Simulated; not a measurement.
# O12Yb2Sr3Re2, a composed functional: a self-consistent calculation at fixed positions

Program: an electronic-structure code (development build), plane waves with its own PAW datasets. The cell is a crystal's, with a point defect. It was generated, and needn't be a real material.

## Input

Lengths are in Å, energies in eV and positions fractional. Keys for the starting density, mixing and convergence are left out.

```yaml
crystal:
  lattice:
    - [-4.073504, 8.200397, 4.184805]
    - [4.053312, 0.006815, 4.150984]
    - [4.070768, 4.104151, -0.010641]
  atoms:
    - { symbol: O, position: [0.368314, 0.622824, 0.257057], spin: 0.0 }
    - { symbol: O, position: [0.880424, 0.141164, 0.25276], spin: 0.0 }
    - { symbol: O, position: [0.125645, 0.873221, 0.250039], spin: 0.0 }
    - { symbol: O, position: [0.617213, 0.369133, 0.262481], spin: 0.0 }
    - { symbol: O, position: [0.122258, 0.87075, 0.752788], spin: 0.0 }
    - { symbol: O, position: [0.625358, 0.371399, 0.76321], spin: 0.0 }
    - { symbol: O, position: [0.371639, 0.622673, 0.744886], spin: 0.0 }
    - { symbol: O, position: [0.871451, 0.120183, 0.753875], spin: 0.0 }
    - { symbol: O, position: [0.13003, 0.388115, 0.731843], spin: 0.0 }
    - { symbol: O, position: [0.626294, 0.86384, 0.751539], spin: 0.0 }
    - { symbol: O, position: [0.370528, 0.125592, 0.242412], spin: 0.0 }
    - { symbol: O, position: [0.870183, 0.621854, 0.262866], spin: 0.0 }
    - { symbol: Yb, position: [0.253661, 0.748606, 0.491035], spin: 1.0 }
    - { symbol: Yb, position: [0.749159, 0.249775, 0.504093], spin: 1.0 }
    - { symbol: Sr, position: [0.116917, 0.366623, 0.255974], spin: 0.0 }
    - { symbol: Sr, position: [0.629634, 0.874039, 0.25384], spin: 0.0 }
    - { symbol: Sr, position: [0.369191, 0.138802, 0.740848], spin: 0.0 }
    - { symbol: Re, position: [0.002105, 0.003356, 0.994119], spin: 2.0 }
    - { symbol: Re, position: [0.498333, 0.50758, 0.999086], spin: 2.0 }
kpoints:
  mp_grid: { grid: [2, 4, 4], shift: [0.0, 0.5, 0.0] }
magnetization:
  spin_polarized: true
scf:
  occupations: { method: fermi_dirac, width: 0.0105 }
hamiltonian:
  pseudopotentials: { kind: paw }
  xc: { exchange: rpbe, correlation: pbe }
basis:
  ecutwfc: 420
```

## Result

- Free energy: -66869.8208 eV per cell, -3519.4643 eV per atom (its zero depends on the PAW datasets)
- Energy extrapolated to zero smearing: -66869.8205 eV per cell
- Valence electrons: 180
- k-points at the start of the run: 16
- Spin: collinear
- Total spin moment of the cell: about 0.0 μB

Electrons near each atom are the smooth valence density's integral over a sphere (radii in Å: O 0.95, Yb 1.40, Sr 1.40, Re 1.40). The spheres may overlap, only waves up to 11 Å⁻¹ are summed, and the values aren't ionic charges. The spin moments are the program's own, from other spheres that don't overlap.

| Atom | Electrons | Spin moment, μB |
|---|---|---|
| O 1 | 5.76 | -0.01 |
| O 2 | 5.66 | -0.04 |
| O 3 | 5.68 | -0.02 |
| O 4 | 5.68 | 0.00 |
| O 5 | 5.68 | 0.00 |
| O 6 | 5.68 | -0.01 |
| O 7 | 5.71 | -0.01 |
| O 8 | 5.66 | -0.02 |
| O 9 | 5.67 | -0.02 |
| O 10 | 5.66 | 0.01 |
| O 11 | 5.69 | -0.01 |
| O 12 | 5.62 | -0.04 |
| Yb 13 | 23.15 | -0.64 |
| Yb 14 | 22.90 | -0.65 |
| Sr 15 | 7.96 | 0.00 |
| Sr 16 | 7.95 | 0.00 |
| Sr 17 | 7.98 | 0.00 |
| Re 18 | 13.50 | 0.30 |
| Re 19 | 13.69 | 0.50 |

Long-wave Fourier components of the smooth valence density, as its integral over the cell times exp(-iG·r), in electrons:

| h k l | d, Å | Re | Im |
|---|---|---|---|
| 1 0 0 | 9.512 | -6.08 | -6.85 |
| 0 1 0 | 4.992 | 3.53 | -5.25 |
| 1 0 1 | 4.952 | 3.50 | -4.51 |
| 0 1 1 | 4.913 | 6.74 | 4.83 |
| 0 0 1 | 4.757 | -19.5 | -6.95 |
| 2 0 0 | 4.756 | -18.8 | -6.05 |
| 1 1 1 | 4.741 | -18.7 | 5.96 |
| 1 -1 0 | 4.730 | -16.9 | 8.00 |
| 1 1 0 | 4.165 | 61.1 | -0.32 |
| 2 0 1 | 4.101 | 60.9 | -1.01 |
| 1 -1 -1 | 4.067 | 60.6 | -2.56 |
| 2 1 1 | 3.789 | -6.99 | 5.32 |
| 1 0 -1 | 3.788 | -2.44 | 4.36 |
| 2 -1 0 | 3.743 | -4.31 | 3.75 |

This state isn't known to be the ground state.
